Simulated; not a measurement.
# Pd2Tl4, a composed functional: a self-consistent calculation at fixed positions

Program: an electronic-structure code (development build), plane waves with its own PAW datasets. The cell is a known structure type with other elements put in, at an estimated volume. It was generated, and needn't be a real material.

## Input

Lengths are in Å, energies in eV and positions fractional. Keys for the starting density, mixing and convergence are left out.

```yaml
crystal:
  lattice:
    - [0.0, 0.0, 5.538514]
    - [3.590144, -3.590144, 2.769257]
    - [3.590144, 3.590144, -2.769257]
  atoms:
    - { symbol: Pd, position: [0.25, 0.0, 0.0] }
    - { symbol: Pd, position: [0.75, 0.0, 0.0] }
    - { symbol: Tl, position: [0.66, 0.5, 0.82] }
    - { symbol: Tl, position: [0.16, 0.18, 0.5] }
    - { symbol: Tl, position: [0.34, 0.5, 0.18] }
    - { symbol: Tl, position: [0.84, 0.82, 0.5] }
kpoints:
  mp_grid: { grid: [3, 2, 2], shift: [0, 0, 0] }
magnetization:
  spin_polarized: false
scf:
  occupations: { method: cold, width: 0.0925 }
hamiltonian:
  pseudopotentials: { kind: paw }
  xc:
    exchange: pbe
    correlation: pbe
    exx: { coeff: 0.191, omega: 0.248 }
basis:
  ecutwfc: 420
```

## Result

The hybrid ran on the mesh above. Its free energy and density were then corrected to a 4×4×4 mesh, by adding the change that a PBE run showed between the two meshes.

- Free energy: -59737.5539 eV per cell, -9956.2590 eV per atom (its zero depends on the PAW datasets)
- Valence electrons: 88
- k-points at the start of the run: 6
- Spin: not polarised

Electrons near each atom are the smooth valence density's integral over a sphere (radii in Å: Pd 1.40, Tl 1.40). The spheres may overlap, only waves up to 11 Å⁻¹ are summed, and the values aren't ionic charges.

| Atom | Electrons |
|---|---|
| Pd 1 | 17.24 |
| Pd 2 | 17.24 |
| Tl 3 | 11.23 |
| Tl 4 | 11.23 |
| Tl 5 | 11.23 |
| Tl 6 | 11.23 |

Long-wave Fourier components of the smooth valence density, as its integral over the cell times exp(-iG·r), in electrons:

| h k l | d, Å | Re | Im |
|---|---|---|---|
| 0 0 1 | 5.077 | 19.1 | 0.00 |
| 0 1 0 | 5.077 | 19.1 | 0.00 |
| 0 1 1 | 3.590 | 12.6 | 0.00 |
| 0 1 -1 | 3.590 | 12.6 | 0.00 |
| 1 0 1 | 2.778 | -19.3 | 0.00 |
| 1 0 -2 | 2.778 | 19.3 | 0.00 |
| 1 1 1 | 2.778 | 19.3 | 0.00 |
| 1 1 -2 | 2.778 | -19.3 | 0.00 |
| 1 2 0 | 2.778 | -19.3 | 0.00 |
| 1 2 -1 | 2.778 | 19.3 | 0.00 |
| 1 -1 0 | 2.778 | 19.3 | 0.00 |
| 1 -1 -1 | 2.778 | -19.3 | 0.00 |
| 2 1 -1 | 2.769 | 3.32 | 0.00 |
| 0 0 2 | 2.539 | 24.0 | 0.00 |

This state isn't known to be the ground state.
